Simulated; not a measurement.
# Te2Cu3O6Br2, PBE: a self-consistent calculation at fixed positions

Program: an electronic-structure code (development build), plane waves with its own PAW datasets. The cell is a slab in vacuum. It was generated, and needn't be a real material.

## Input

Lengths are in Å, energies in eV and positions fractional. Keys for the starting density, mixing and convergence are left out.

```yaml
crystal:
  lattice:
    - [5.482164, 0.0, 0.0]
    - [1.917974, 5.250646, 0.0]
    - [0.0, 0.0, 16.434069]
  atoms:
    - { symbol: Te, position: [0.705355, 0.727301, 0.092783] }
    - { symbol: Te, position: [0.500196, 0.532784, 0.307291] }
    - { symbol: Cu, position: [0.09968, 0.110814, 0.036654] }
    - { symbol: Cu, position: [0.1091, 0.150392, 0.357826] }
    - { symbol: O, position: [0.39701, 0.787539, 0.029146] }
    - { symbol: O, position: [0.406807, 0.864512, 0.365735] }
    - { symbol: O, position: [0.793417, 0.449997, 0.359535] }
    - { symbol: O, position: [0.794288, 0.408426, 0.030551] }
    - { symbol: Cu, position: [0.715835, 0.772517, 0.42071] }
    - { symbol: O, position: [0.331703, 0.376197, 0.371009] }
    - { symbol: O, position: [0.866069, 0.867257, 0.029479] }
    - { symbol: Br, position: [0.264774, 0.308193, 0.132231] }
    - { symbol: Br, position: [0.914525, 0.960237, 0.263101] }
kpoints:
  mp_grid: { grid: [4, 4, 1], shift: [0.5, 0.0, 0.0] }
magnetization:
  spin_polarized: false
scf:
  occupations: { method: fermi_dirac }
  lower_state_search: "off"
hamiltonian:
  pseudopotentials: { kind: paw }
  xc: pbe
basis:
  ecutwfc: 420
```

## Result

- Free energy: -42795.7763 eV per cell, -3291.9828 eV per atom (its zero depends on the PAW datasets)
- Energy extrapolated to zero smearing: -42795.6953 eV per cell
- Valence electrons: 139
- k-points at the start of the run: 8
- Spin: not polarised

Electrons near each atom are the smooth valence density's integral over a sphere (radii in Å: Te 1.40, Cu 1.40, O 0.95, Br 1.40). The spheres may overlap, only waves up to 11 Å⁻¹ are summed, and the values aren't ionic charges.

| Atom | Electrons |
|---|---|
| Te 1 | 14.98 |
| Te 2 | 15.08 |
| Cu 3 | 18.65 |
| Cu 4 | 18.90 |
| O 5 | 5.60 |
| O 6 | 5.74 |
| O 7 | 5.88 |
| O 8 | 5.58 |
| Cu 9 | 18.61 |
| O 10 | 5.73 |
| O 11 | 5.79 |
| Br 12 | 6.06 |
| Br 13 | 6.09 |

Long-wave Fourier components of the smooth valence density, as its integral over the cell times exp(-iG·r), in electrons:

| h k l | d, Å | Re | Im |
|---|---|---|---|
| 0 0 1 | 16.434 | 7.45 | -79.5 |
| 0 0 2 | 8.217 | 24.4 | 27.0 |
| 0 0 3 | 5.478 | 61.4 | -58.8 |
| 0 1 0 | 5.251 | 9.09 | 8.85 |
| 1 0 0 | 5.149 | 5.91 | 9.09 |
| 0 1 1 | 5.002 | 11.4 | -2.00 |
| 0 1 -1 | 5.002 | 7.51 | -4.25 |
| 1 0 1 | 4.914 | 16.0 | -1.01 |
| 1 0 -1 | 4.914 | 11.6 | -5.03 |
| 1 1 0 | 4.536 | -12.3 | -45.6 |
| 0 1 2 | 4.425 | 18.0 | 6.87 |
| 0 1 -2 | 4.425 | 12.4 | 13.5 |
| 1 1 1 | 4.372 | -15.1 | -3.90 |
| 1 1 -1 | 4.372 | 29.4 | -10.7 |

This state isn't known to be the ground state.
